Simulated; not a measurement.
# F8Rb4Li2V2, r2SCAN: a self-consistent calculation at fixed positions

Program: an electronic-structure code (development build), plane waves with its own PAW datasets. The cell is a known structure type with other elements put in, at an estimated volume. It was generated, and needn't be a real material.

## Input

Lengths are in Å, energies in eV and positions fractional. Keys for the starting density, mixing and convergence are left out.

```yaml
crystal:
  lattice:
    - [5.951643, 0.0, 0.0]
    - [2.975822, -5.922791, 0.0]
    - [0.0, 0.0, -8.031023]
  atoms:
    - { symbol: F, position: [0.1191, 0.2896, 0.7183] }
    - { symbol: F, position: [0.8809, 0.7104, 0.2183] }
    - { symbol: F, position: [0.5913, 0.2896, 0.7183] }
    - { symbol: F, position: [0.4087, 0.7104, 0.2183] }
    - { symbol: Rb, position: [0.395, 0.21, 0.0512] }
    - { symbol: Rb, position: [0.605, 0.79, 0.5512] }
    - { symbol: F, position: [0.366, 0.268, 0.4113] }
    - { symbol: F, position: [0.634, 0.732, 0.9113] }
    - { symbol: Li, position: [0.8011, 0.3978, 0.8284] }
    - { symbol: Li, position: [0.1989, 0.6022, 0.3284] }
    - { symbol: F, position: [0.165, 0.67, 0.5764] }
    - { symbol: F, position: [0.835, 0.33, 0.0764] }
    - { symbol: Rb, position: [0.9383, 0.1234, 0.4068] }
    - { symbol: Rb, position: [0.0617, 0.8766, 0.9068] }
    - { symbol: V, position: [0.3095, 0.381, 0.6106] }
    - { symbol: V, position: [0.6905, 0.619, 0.1106] }
kpoints:
  mp_grid: { grid: [4, 3, 3], shift: [0.5, 0.0, 0.5] }
magnetization:
  spin_polarized: false
scf:
  occupations: { method: cold, width: 0.1537 }
  lower_state_search: "off"
hamiltonian:
  pseudopotentials: { kind: paw }
  xc: r2scan
basis:
  ecutwfc: 500
```

## Result

- Free energy: -25839.5955 eV per cell, -1614.9747 eV per atom (its zero depends on the PAW datasets)
- Energy extrapolated to zero smearing: -25839.5576 eV per cell
- Valence electrons: 124
- k-points at the start of the run: 12
- Spin: not polarised

Electrons near each atom are the smooth valence density's integral over a sphere (radii in Å: F 0.96, Rb 1.40, Li 1.40, V 1.40). The spheres may overlap, only waves up to 11 Å⁻¹ are summed, and the values aren't ionic charges.

| Atom | Electrons |
|---|---|
| F 1 | 6.83 |
| F 2 | 6.83 |
| F 3 | 6.83 |
| F 4 | 6.83 |
| Rb 5 | 7.49 |
| Rb 6 | 7.49 |
| F 7 | 6.83 |
| F 8 | 6.83 |
| Li 9 | 3.38 |
| Li 10 | 3.38 |
| F 11 | 6.84 |
| F 12 | 6.84 |
| Rb 13 | 7.48 |
| Rb 14 | 7.48 |
| V 15 | 14.69 |
| V 16 | 14.69 |

Long-wave Fourier components of the smooth valence density, as its integral over the cell times exp(-iG·r), in electrons:

| h k l | d, Å | Re | Im |
|---|---|---|---|
| 0 1 0 | 5.923 | -21.6 | 0.00 |
| 1 0 0 | 5.318 | -8.12 | 0.00 |
| 1 1 0 | 5.318 | -8.12 | 0.00 |
| 0 1 1 | 4.767 | 15.3 | 11.3 |
| 0 1 -1 | 4.767 | -15.3 | 11.3 |
| 1 0 1 | 4.434 | 10.6 | 23.8 |
| 1 0 -1 | 4.434 | -10.6 | 23.8 |
| 1 1 1 | 4.434 | -10.6 | -23.8 |
| 1 1 -1 | 4.434 | 10.6 | -23.8 |
| 0 0 2 | 4.016 | 4.34 | -20.7 |
| 0 1 2 | 3.324 | 5.26 | 20.6 |
| 0 1 -2 | 3.324 | 5.26 | -20.6 |
| 1 2 0 | 3.290 | 19.8 | 0.00 |
| 1 -1 0 | 3.290 | 19.8 | 0.00 |

This state isn't known to be the ground state.
